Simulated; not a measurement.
# Er4Ir8, PBE: a self-consistent calculation at fixed positions

Program: an electronic-structure code (development build), plane waves with its own PAW datasets. The cell matches entry 1524289 of the Crystallography Open Database, at 0.990 times its volume per atom.

## Input

Lengths are in Å, energies in eV and positions fractional. Keys for the starting density, mixing and convergence are left out.

```yaml
crystal:
  lattice:
    - [3.72443329, 3.72443329, 7.44886658]
    - [-3.72443329, 3.72443329, 0.0]
    - [3.72443329, 3.72443329, 0.0]
  atoms:
    - { symbol: Er, position: [0.0, 0.0, 0.0] }
    - { symbol: Er, position: [0.5, 0.5, 0.0] }
    - { symbol: Er, position: [0.25, 0.0, 0.25] }
    - { symbol: Er, position: [0.75, 0.5, 0.25] }
    - { symbol: Ir, position: [0.125, 0.5, 0.625] }
    - { symbol: Ir, position: [0.625, 0.0, 0.625] }
    - { symbol: Ir, position: [0.375, 0.75, 0.625] }
    - { symbol: Ir, position: [0.875, 0.25, 0.625] }
    - { symbol: Ir, position: [0.125, 0.5, 0.125] }
    - { symbol: Ir, position: [0.625, 0.0, 0.125] }
    - { symbol: Ir, position: [0.375, 0.25, 0.625] }
    - { symbol: Ir, position: [0.875, 0.75, 0.625] }
kpoints:
  mp_grid: { grid: [3, 4, 4], shift: [0.0, 0.0, 0.5] }
magnetization:
  spin_polarized: true
scf:
  occupations: { method: fermi_dirac }
hamiltonian:
  pseudopotentials: { kind: paw }
  xc: pbe
basis:
  ecutwfc: 420
```

## Result

- Free energy: -143840.0279 eV per cell, -11986.6690 eV per atom (its zero depends on the PAW datasets)
- Energy extrapolated to zero smearing: -143839.7157 eV per cell
- Valence electrons: 224
- k-points at the start of the run: 24 (the crystal's symmetry wasn't imposed)
- Spin: collinear

Electrons near each atom are the smooth valence density's integral over a sphere (radii in Å: Er 1.40, Ir 1.40). The spheres may overlap, only waves up to 11 Å⁻¹ are summed, and the values aren't ionic charges. The spin moments are the program's own, from other spheres that don't overlap.

| Atom | Electrons | Spin moment, μB |
|---|---|---|
| Er 1 | 20.07 | 2.65 |
| Er 2 | 20.07 | 2.65 |
| Er 3 | 20.07 | 2.65 |
| Er 4 | 20.07 | 2.65 |
| Ir 5 | 16.24 | 0.04 |
| Ir 6 | 16.24 | 0.04 |
| Ir 7 | 16.24 | 0.04 |
| Ir 8 | 16.24 | 0.04 |
| Ir 9 | 16.24 | 0.04 |
| Ir 10 | 16.24 | 0.04 |
| Ir 11 | 16.24 | 0.04 |
| Ir 12 | 16.24 | 0.04 |

Long-wave Fourier components of the smooth valence density, as its integral over the cell times exp(-iG·r), in electrons:

| h k l | d, Å | Re | Im |
|---|---|---|---|
| 1 1 0 | 4.301 | -1.69 | 1.69 |
| 1 -1 0 | 4.301 | -1.69 | 1.69 |
| 2 0 1 | 4.301 | -1.69 | -1.69 |
| 0 0 1 | 4.301 | -1.69 | 1.69 |
| 0 2 0 | 2.634 | 52.4 | 0.00 |
| 1 -1 -1 | 2.634 | 52.4 | 0.00 |
| 3 1 1 | 2.634 | 52.4 | 0.00 |
| 1 1 -1 | 2.634 | 52.4 | 0.00 |
| 3 -1 1 | 2.634 | 52.4 | 0.00 |
| 2 0 2 | 2.634 | 52.4 | 0.00 |
| 0 2 1 | 2.246 | 42.6 | -42.6 |
| 1 1 2 | 2.246 | 42.6 | 42.6 |
| 2 2 1 | 2.246 | 42.6 | 42.6 |
| 3 1 0 | 2.246 | 42.6 | 42.6 |

This state isn't known to be the ground state. An open f shell has many self-consistent states, and a run often ends in a higher one.
